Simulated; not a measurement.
# Cs2Y2Cd2Se6, PBE: a self-consistent calculation at fixed positions

Program: an electronic-structure code (development build), plane waves with its own PAW datasets. The cell is a slab in vacuum. It was generated, and needn't be a real material.

## Input

Lengths are in Å, energies in eV and positions fractional. Keys for the starting density, mixing and convergence are left out.

```yaml
crystal:
  lattice:
    - [8.387183, 0.0, 0.0]
    - [0.000322, -11.332146, 0.0]
    - [0.0, 0.0, 13.370977]
  atoms:
    - { symbol: Cs, position: [0.481994, 0.742504, 0.032507] }
    - { symbol: Cs, position: [0.458237, 0.240794, 0.196792] }
    - { symbol: "Y", position: [0.97369, 0.991092, 0.088018] }
    - { symbol: "Y", position: [0.970524, 0.508681, 0.103854] }
    - { symbol: Cd, position: [0.830788, 0.719463, 0.220555] }
    - { symbol: Cd, position: [0.976516, 0.251119, 0.265159] }
    - { symbol: Se, position: [0.628863, 0.952378, 0.219749] }
    - { symbol: Se, position: [0.117093, 0.452313, 0.292898] }
    - { symbol: Se, position: [0.130916, 0.040353, 0.303862] }
    - { symbol: Se, position: [0.659052, 0.526413, 0.214724] }
    - { symbol: Se, position: [0.069616, 0.750198, 0.117202] }
    - { symbol: Se, position: [0.832732, 0.246296, 0.097535] }
kpoints:
  mp_grid: { grid: [2, 2, 1], shift: [0.5, 0.0, 0.0] }
magnetization:
  spin_polarized: false
scf:
  occupations: { method: fermi_dirac }
  lower_state_search: "off"
hamiltonian:
  pseudopotentials: { kind: paw }
  xc: pbe
basis:
  ecutwfc: 420
```

## Result

- Free energy: -68369.5450 eV per cell, -5697.4621 eV per atom (its zero depends on the PAW datasets)
- Energy extrapolated to zero smearing: -68369.5375 eV per cell
- Valence electrons: 176
- k-points at the start of the run: 2
- Spin: not polarised

Electrons near each atom are the smooth valence density's integral over a sphere (radii in Å: Cs 1.40, Y 1.40, Cd 1.40, Se 1.40). The spheres may overlap, only waves up to 11 Å⁻¹ are summed, and the values aren't ionic charges.

| Atom | Electrons |
|---|---|
| Cs 1 | 6.68 |
| Cs 2 | 6.68 |
| Y 3 | 8.64 |
| Y 4 | 8.74 |
| Cd 5 | 18.71 |
| Cd 6 | 18.72 |
| Se 7 | 14.75 |
| Se 8 | 14.91 |
| Se 9 | 14.78 |
| Se 10 | 14.89 |
| Se 11 | 15.09 |
| Se 12 | 14.98 |

Long-wave Fourier components of the smooth valence density, as its integral over the cell times exp(-iG·r), in electrons:

| h k l | d, Å | Re | Im |
|---|---|---|---|
| 0 0 1 | 13.371 | 50.8 | -141 |
| 0 1 0 | 11.332 | -3.54 | -0.69 |
| 0 1 1 | 8.645 | -6.71 | 17.8 |
| 0 1 -1 | 8.645 | 3.48 | 9.26 |
| 1 0 0 | 8.387 | 56.0 | 29.1 |
| 1 0 1 | 7.105 | 35.9 | -23.4 |
| 1 0 -1 | 7.105 | -13.0 | 65.9 |
| 1 1 0 | 6.742 | -10.1 | -18.7 |
| 1 -1 0 | 6.742 | 1.47 | 6.71 |
| 0 0 2 | 6.686 | -72.6 | -50.8 |
| 1 1 1 | 6.020 | -2.24 | 22.5 |
| 1 1 -1 | 6.020 | 27.2 | -14.1 |
| 1 -1 1 | 6.020 | -9.23 | -12.2 |
| 1 -1 -1 | 6.020 | -16.0 | 2.98 |

This state isn't known to be the ground state.
